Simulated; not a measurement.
# Cs2SnNaF6, PBE: a self-consistent calculation at fixed positions

Program: an electronic-structure code (development build), plane waves with its own PAW datasets. The cell is a known structure type with other elements put in, then strained and with its atoms displaced. It was generated, and needn't be a real material.

## Input

Lengths are in Å, energies in eV and positions fractional. Keys for the starting density, mixing and convergence are left out.

```yaml
crystal:
  lattice:
    - [0.08206, 4.221024, 4.302817]
    - [4.507631, -0.125672, 4.51055]
    - [4.372346, 4.293472, 0.009613]
  atoms:
    - { symbol: Cs, position: [0.256381, 0.246777, 0.235927] }
    - { symbol: Cs, position: [0.76158, 0.727717, 0.763736] }
    - { symbol: Sn, position: [0.9805, 0.998621, 0.991734] }
    - { symbol: Na, position: [0.500146, 0.503787, 0.498231] }
    - { symbol: F, position: [0.777068, 0.217073, 0.223918] }
    - { symbol: F, position: [0.227711, 0.774716, 0.214477] }
    - { symbol: F, position: [0.225806, 0.754958, 0.786803] }
    - { symbol: F, position: [0.770114, 0.220447, 0.76567] }
    - { symbol: F, position: [0.226344, 0.226723, 0.7638] }
    - { symbol: F, position: [0.771606, 0.779207, 0.227444] }
kpoints:
  mp_grid: { grid: [4, 4, 4], shift: [0.0, 0.5, 0.5] }
magnetization:
  spin_polarized: false
scf:
  occupations: { method: fermi_dirac }
  lower_state_search: "off"
hamiltonian:
  pseudopotentials: { kind: paw }
  xc: pbe
basis:
  ecutwfc: 420
```

## Result

- Free energy: -23709.4925 eV per cell, -2370.9493 eV per atom (its zero depends on the PAW datasets)
- Energy extrapolated to zero smearing: -23709.4560 eV per cell
- Valence electrons: 83
- k-points at the start of the run: 32
- Spin: not polarised

Electrons near each atom are the smooth valence density's integral over a sphere (radii in Å: Cs 1.40, Sn 1.40, Na 1.40, F 0.96). The spheres may overlap, only waves up to 11 Å⁻¹ are summed, and the values aren't ionic charges.

| Atom | Electrons |
|---|---|
| Cs 1 | 6.73 |
| Cs 2 | 6.73 |
| Sn 3 | 13.22 |
| Na 4 | 8.31 |
| F 5 | 6.75 |
| F 6 | 6.74 |
| F 7 | 6.75 |
| F 8 | 6.79 |
| F 9 | 6.72 |
| F 10 | 6.79 |

Long-wave Fourier components of the smooth valence density, as its integral over the cell times exp(-iG·r), in electrons:

| h k l | d, Å | Re | Im |
|---|---|---|---|
| 0 1 0 | 5.229 | 8.50 | 0.33 |
| 1 1 1 | 5.031 | 8.60 | 2.26 |
| 0 0 1 | 5.021 | 10.3 | 0.59 |
| 1 0 0 | 4.910 | 8.85 | 1.24 |
| 0 1 1 | 4.395 | 20.7 | 0.13 |
| 1 1 0 | 4.394 | 20.6 | 2.33 |
| 1 0 1 | 4.317 | 20.6 | 1.46 |
| 1 2 1 | 3.186 | 11.6 | 1.76 |
| 0 1 -1 | 3.151 | 11.3 | 2.28 |
| 1 -1 0 | 3.096 | 11.1 | 1.65 |
| 1 1 2 | 3.063 | 11.0 | 0.85 |
| 1 0 -1 | 3.034 | 10.9 | -0.51 |
| 2 1 1 | 3.013 | 10.4 | 1.34 |
| 1 2 0 | 2.719 | -0.30 | 1.76 |

This state isn't known to be the ground state.
